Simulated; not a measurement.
# Os2N4, a composed functional: a self-consistent calculation at fixed positions

Program: an electronic-structure code (development build), plane waves with its own PAW datasets. The cell is a known structure type with other elements put in, at an estimated volume. It was generated, and needn't be a real material.

## Input

Lengths are in Å, energies in eV and positions fractional. Keys for the starting density, mixing and convergence are left out.

```yaml
crystal:
  lattice:
    - [4.570856, 0.0, 0.0]
    - [0.0, 4.570856, 0.0]
    - [0.0, 0.0, 3.233817]
  atoms:
    - { symbol: Os, position: [0.0, 0.0, 0.0] }
    - { symbol: Os, position: [0.5, 0.5, 0.5] }
    - { symbol: "N", position: [0.3081, 0.3081, 0.0] }
    - { symbol: "N", position: [0.1919, 0.8081, 0.5] }
    - { symbol: "N", position: [0.6919, 0.6919, 0.0] }
    - { symbol: "N", position: [0.8081, 0.1919, 0.5] }
kpoints:
  mp_grid: { grid: [4, 4, 6], shift: [0.0, 0.0, 0.0] }
magnetization:
  spin_polarized: false
scf:
  occupations: { method: cold, width: 0.2539 }
  lower_state_search: "off"
hamiltonian:
  pseudopotentials: { kind: paw }
  xc: { exchange: { rpw86: 0.18, slater: 0.82 }, correlation: pbe }
basis:
  ecutwfc: 420
```

## Result

- Free energy: -23695.5769 eV per cell, -3949.2628 eV per atom (its zero depends on the PAW datasets)
- Energy extrapolated to zero smearing: -23695.5698 eV per cell
- Valence electrons: 52
- k-points at the start of the run: 24
- Spin: not polarised

Electrons near each atom are the smooth valence density's integral over a sphere (radii in Å: Os 1.40, N 1.02). The spheres may overlap, only waves up to 11 Å⁻¹ are summed, and the values aren't ionic charges.

| Atom | Electrons |
|---|---|
| Os 1 | 15.37 |
| Os 2 | 15.37 |
| N 3 | 4.85 |
| N 4 | 4.85 |
| N 5 | 4.85 |
| N 6 | 4.85 |

Long-wave Fourier components of the smooth valence density, as its integral over the cell times exp(-iG·r), in electrons:

| h k l | d, Å | Re | Im |
|---|---|---|---|
| 1 1 0 | 3.232 | 20.8 | 0.00 |
| 1 -1 0 | 3.232 | 20.8 | 0.00 |
| 0 1 1 | 2.640 | 11.3 | 0.00 |
| 0 1 -1 | 2.640 | 11.3 | 0.00 |
| 1 0 1 | 2.640 | 11.3 | 0.00 |
| 1 0 -1 | 2.640 | 11.3 | 0.00 |
| 1 1 1 | 2.286 | -8.52 | 0.00 |
| 1 1 -1 | 2.286 | -8.52 | 0.00 |
| 1 -1 1 | 2.286 | 8.52 | 0.00 |
| 1 -1 -1 | 2.286 | 8.52 | 0.00 |
| 0 2 0 | 2.285 | 5.38 | 0.00 |
| 2 0 0 | 2.285 | 5.38 | 0.00 |
| 1 2 0 | 2.044 | 5.18 | 0.00 |
| 1 -2 0 | 2.044 | -5.18 | 0.00 |

This state isn't known to be the ground state.
